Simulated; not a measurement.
# Sb4Br4S4, a composed functional: a self-consistent calculation at fixed positions

Program: an electronic-structure code (development build), plane waves with its own PAW datasets. The cell matches entry 2310798 of the Crystallography Open Database, at 1.014 times its volume per atom.

## Input

Lengths are in Å, energies in eV and positions fractional. Keys for the starting density, mixing and convergence are left out.

```yaml
crystal:
  lattice:
    - [8.29743197, 0.0, 0.0]
    - [0.0, 9.83436549, 0.0]
    - [0.0, 0.0, 3.98799091]
  atoms:
    - { symbol: Sb, position: [0.1205, 0.1326, 0.25] }
    - { symbol: Sb, position: [0.8795, 0.8674, 0.75] }
    - { symbol: Sb, position: [0.6205, 0.3674, 0.25] }
    - { symbol: Sb, position: [0.3795, 0.6326, 0.75] }
    - { symbol: Br, position: [0.5133, 0.8227, 0.25] }
    - { symbol: Br, position: [0.4867, 0.1773, 0.75] }
    - { symbol: Br, position: [0.0133, 0.6773, 0.25] }
    - { symbol: Br, position: [0.9867, 0.3227, 0.75] }
    - { symbol: S, position: [0.8376, 0.0456, 0.25] }
    - { symbol: S, position: [0.1624, 0.9544, 0.75] }
    - { symbol: S, position: [0.3376, 0.4544, 0.25] }
    - { symbol: S, position: [0.6624, 0.5456, 0.75] }
kpoints:
  mp_grid: { grid: [2, 2, 5], shift: [0.0, 0.5, 0.0] }
magnetization:
  spin_polarized: false
scf:
  occupations: { method: fermi_dirac }
  lower_state_search: "off"
hamiltonian:
  pseudopotentials: { kind: paw }
  xc:
    exchange: { pbe: { weight: 1.0, kappa: 1.233, mu: 0.1923 } }
    correlation: lyp
basis:
  ecutwfc: 420
```

## Result

- Free energy: -40537.3106 eV per cell, -3378.1092 eV per atom (its zero depends on the PAW datasets)
- Energy extrapolated to zero smearing: -40537.3105 eV per cell
- Valence electrons: 112
- k-points at the start of the run: 6
- Spin: not polarised

Electrons near each atom are the smooth valence density's integral over a sphere (radii in Å: Sb 1.40, Br 1.40, S 1.32). The spheres may overlap, only waves up to 11 Å⁻¹ are summed, and the values aren't ionic charges.

| Atom | Electrons |
|---|---|
| Sb 1 | 12.89 |
| Sb 2 | 12.89 |
| Sb 3 | 12.89 |
| Sb 4 | 12.89 |
| Br 5 | 6.04 |
| Br 6 | 6.04 |
| Br 7 | 6.04 |
| Br 8 | 6.04 |
| S 9 | 5.31 |
| S 10 | 5.31 |
| S 11 | 5.31 |
| S 12 | 5.31 |

Long-wave Fourier components of the smooth valence density, as its integral over the cell times exp(-iG·r), in electrons:

| h k l | d, Å | Re | Im |
|---|---|---|---|
| 1 1 0 | 6.342 | 24.9 | 0.00 |
| 1 -1 0 | 6.342 | 24.9 | 0.00 |
| 0 2 0 | 4.917 | -2.07 | 0.00 |
| 1 2 0 | 4.230 | -23.7 | 0.00 |
| 1 -2 0 | 4.230 | 23.7 | 0.00 |
| 2 0 0 | 4.149 | 12.8 | 0.00 |
| 2 1 0 | 3.822 | -24.6 | 0.00 |
| 2 -1 0 | 3.822 | 24.6 | 0.00 |
| 0 1 1 | 3.696 | -19.9 | 0.00 |
| 0 1 -1 | 3.696 | 19.9 | 0.00 |
| 1 1 1 | 3.376 | -6.97 | 0.00 |
| 1 1 -1 | 3.376 | 6.97 | 0.00 |
| 1 -1 1 | 3.376 | -6.97 | 0.00 |
| 1 -1 -1 | 3.376 | 6.97 | 0.00 |

This state isn't known to be the ground state.
